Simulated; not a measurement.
# CdBr, a composed functional: a self-consistent calculation at fixed positions

Program: an electronic-structure code (development build), plane waves with its own PAW datasets. The cell is a known structure type with other elements put in, then strained and with its atoms displaced. It was generated, and needn't be a real material.

## Input

Lengths are in Å, energies in eV and positions fractional. Keys for the starting density, mixing and convergence are left out.

```yaml
crystal:
  lattice:
    - [0.052177, 3.067465, 3.096911]
    - [2.945877, 0.039121, 3.109967]
    - [2.975389, 3.110033, 0.009609]
  atoms:
    - { symbol: Cd, position: [0.000141, 0.931133, 0.109405] }
    - { symbol: Br, position: [0.427812, 0.516524, 0.498861] }
kpoints:
  mp_grid: { grid: [3, 3, 3], shift: [0, 0, 0] }
magnetization:
  spin_polarized: false
scf:
  occupations: { method: fermi_dirac }
hamiltonian:
  pseudopotentials: { kind: paw }
  xc:
    exchange: pbe
    correlation: pbe
    exx: { coeff: 0.478, omega: 0.24 }
basis:
  ecutwfc: 420
```

## Result

The hybrid ran on the mesh above. Its free energy and density were then corrected to a 5×5×5 mesh, by adding the change that a PBE run showed between the two meshes.

- Free energy: -11048.4698 eV per cell, -5524.2349 eV per atom (its zero depends on the PAW datasets)
- Valence electrons: 27
- k-points at the start of the run: 14
- Spin: not polarised

Electrons near each atom are the smooth valence density's integral over a sphere (radii in Å: Cd 1.40, Br 1.40). The spheres may overlap, only waves up to 11 Å⁻¹ are summed, and the values aren't ionic charges.

| Atom | Electrons |
|---|---|
| Cd 1 | 18.64 |
| Br 2 | 6.14 |

Long-wave Fourier components of the smooth valence density, as its integral over the cell times exp(-iG·r), in electrons:

| h k l | d, Å | Re | Im |
|---|---|---|---|
| 1 1 1 | 3.540 | 10.9 | -5.01 |
| 0 0 1 | 3.525 | 7.78 | -9.39 |
| 0 1 0 | 3.478 | 9.77 | 6.52 |
| 1 0 0 | 3.458 | 11.4 | -1.56 |
| 1 1 0 | 3.099 | 15.3 | 6.80 |
| 1 0 1 | 3.068 | 13.2 | -7.29 |
| 0 1 1 | 2.934 | 15.6 | -3.60 |
| 0 1 -1 | 2.182 | 5.61 | 9.14 |
| 2 1 1 | 2.179 | 10.7 | -1.79 |
| 1 1 2 | 2.150 | 6.92 | -7.83 |
| 1 2 1 | 2.138 | 10.9 | 2.03 |
| 1 0 -1 | 2.122 | 8.63 | 6.78 |
| 1 -1 0 | 2.092 | 9.69 | -3.65 |
| 2 2 1 | 1.865 | 8.09 | 1.17 |

This state isn't known to be the ground state.
